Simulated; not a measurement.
# O7Re4Te, PBE: a self-consistent calculation at fixed positions

Program: an electronic-structure code (development build), plane waves with its own PAW datasets. The cell is a known structure type with other elements put in, at an estimated volume. It was generated, and needn't be a real material.

## Input

Lengths are in Å, energies in eV and positions fractional. Keys for the starting density, mixing and convergence are left out.

```yaml
crystal:
  lattice:
    - [0.0, 4.075974, 4.075974]
    - [4.075974, 0.0, 4.075974]
    - [4.075974, 4.075974, 0.0]
  atoms:
    - { symbol: O, position: [0.75, 0.75, 0.75] }
    - { symbol: O, position: [0.7468, 0.2532, 0.2532] }
    - { symbol: O, position: [0.7468, 0.2532, 0.7468] }
    - { symbol: O, position: [0.2532, 0.7468, 0.7468] }
    - { symbol: O, position: [0.2532, 0.7468, 0.2532] }
    - { symbol: O, position: [0.7468, 0.7468, 0.2532] }
    - { symbol: O, position: [0.2532, 0.2532, 0.7468] }
    - { symbol: Re, position: [0.627, 0.627, 0.627] }
    - { symbol: Re, position: [0.119, 0.627, 0.627] }
    - { symbol: Re, position: [0.627, 0.627, 0.119] }
    - { symbol: Re, position: [0.627, 0.119, 0.627] }
    - { symbol: Te, position: [0.0, 0.0, 0.0] }
kpoints:
  mp_grid: { grid: [4, 4, 4], shift: [0.0, 0.0, 0.0] }
magnetization:
  spin_polarized: false
scf:
  occupations: { method: fermi_dirac }
  lower_state_search: "off"
hamiltonian:
  pseudopotentials: { kind: paw }
  xc: pbe
total_charge: -1
basis:
  ecutwfc: 420
```

## Result

- Free energy: -54373.9457 eV per cell, -4531.1621 eV per atom (its zero depends on the PAW datasets)
- Energy extrapolated to zero smearing: -54373.8283 eV per cell
- Valence electrons: 119
- k-points at the start of the run: 8
- Spin: not polarised

Electrons near each atom are the smooth valence density's integral over a sphere (radii in Å: O 0.95, Re 1.40, Te 1.40). The spheres may overlap, only waves up to 11 Å⁻¹ are summed, and the values aren't ionic charges.

| Atom | Electrons |
|---|---|
| O 1 | 6.77 |
| O 2 | 6.16 |
| O 3 | 6.16 |
| O 4 | 6.16 |
| O 5 | 6.16 |
| O 6 | 6.16 |
| O 7 | 6.16 |
| Re 8 | 16.25 |
| Re 9 | 16.25 |
| Re 10 | 16.25 |
| Re 11 | 16.25 |
| Te 12 | 14.81 |

Long-wave Fourier components of the smooth valence density, as its integral over the cell times exp(-iG·r), in electrons:

| h k l | d, Å | Re | Im |
|---|---|---|---|
| 0 0 1 | 4.707 | -3.92 | 22.2 |
| 0 1 0 | 4.707 | -3.92 | 22.2 |
| 1 0 0 | 4.707 | -3.92 | 22.2 |
| 1 1 1 | 4.707 | -3.92 | -22.2 |
| 0 1 1 | 4.076 | 15.6 | 0.00 |
| 1 0 1 | 4.076 | 15.6 | 0.00 |
| 1 1 0 | 4.076 | 15.6 | 0.00 |
| 0 1 -1 | 2.882 | 4.85 | 0.00 |
| 1 0 -1 | 2.882 | 4.85 | 0.00 |
| 1 1 2 | 2.882 | 4.85 | 0.00 |
| 1 -1 0 | 2.882 | 4.85 | 0.00 |
| 1 2 1 | 2.882 | 4.85 | 0.00 |
| 2 1 1 | 2.882 | 4.85 | 0.00 |
| 0 1 2 | 2.458 | 17.1 | 5.30 |

This state isn't known to be the ground state.
